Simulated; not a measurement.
# Si3C2Y2, PBEsol: a self-consistent calculation at fixed positions

Program: an electronic-structure code (development build), plane waves with its own PAW datasets. The cell is a known structure type with other elements put in, at an estimated volume. It was generated, and needn't be a real material.

## Input

Lengths are in Å, energies in eV and positions fractional. Keys for the starting density, mixing and convergence are left out.

```yaml
crystal:
  lattice:
    - [3.759343, 0.0, 0.0]
    - [1.879672, -7.598731, 0.0]
    - [0.0, 0.0, -4.008862]
  atoms:
    - { symbol: Si, position: [0.0, 0.0, 0.0] }
    - { symbol: C, position: [0.1048, 0.7904, 0.0] }
    - { symbol: C, position: [0.8952, 0.2096, 0.0] }
    - { symbol: Si, position: [0.2175, 0.565, 0.0] }
    - { symbol: Si, position: [0.7825, 0.435, 0.0] }
    - { symbol: "Y", position: [0.36452, 0.27096, 0.5] }
    - { symbol: "Y", position: [0.63548, 0.72904, 0.5] }
kpoints:
  mp_grid: { grid: [5, 3, 5], shift: [0.5, 0.0, 0.0] }
magnetization:
  spin_polarized: false
scf:
  occupations: { method: fermi_dirac }
  lower_state_search: "off"
hamiltonian:
  pseudopotentials: { kind: paw }
  xc: pbesol
total_charge: 2
basis:
  ecutwfc: 420
```

## Result

- Free energy: -9968.5245 eV per cell, -1424.0749 eV per atom (its zero depends on the PAW datasets)
- Energy extrapolated to zero smearing: -9968.5040 eV per cell
- Valence electrons: 40
- k-points at the start of the run: 24
- Spin: not polarised

Electrons near each atom are the smooth valence density's integral over a sphere (radii in Å: Si 1.40, C 1.06, Y 1.40). The spheres may overlap, only waves up to 11 Å⁻¹ are summed, and the values aren't ionic charges.

| Atom | Electrons |
|---|---|
| Si 1 | 4.58 |
| C 2 | 4.11 |
| C 3 | 4.11 |
| Si 4 | 4.35 |
| Si 5 | 4.35 |
| Y 6 | 8.68 |
| Y 7 | 8.68 |

Long-wave Fourier components of the smooth valence density, as its integral over the cell times exp(-iG·r), in electrons:

| h k l | d, Å | Re | Im |
|---|---|---|---|
| 0 1 0 | 7.599 | -3.46 | 0.00 |
| 0 0 1 | 4.009 | -1.79 | 0.00 |
| 0 2 0 | 3.799 | -13.7 | 0.00 |
| 1 1 0 | 3.649 | -1.47 | 0.00 |
| 1 0 0 | 3.649 | -1.47 | 0.00 |
| 0 1 1 | 3.546 | 1.73 | 0.00 |
| 0 1 -1 | 3.546 | 1.73 | 0.00 |
| 1 -1 0 | 3.019 | 6.67 | 0.00 |
| 1 2 0 | 3.019 | 6.67 | 0.00 |
| 0 2 1 | 2.758 | 7.08 | 0.00 |
| 0 2 -1 | 2.758 | 7.08 | 0.00 |
| 1 1 1 | 2.699 | 10.5 | 0.00 |
| 1 1 -1 | 2.699 | 10.5 | 0.00 |
| 1 0 1 | 2.699 | 10.5 | 0.00 |

This state isn't known to be the ground state.
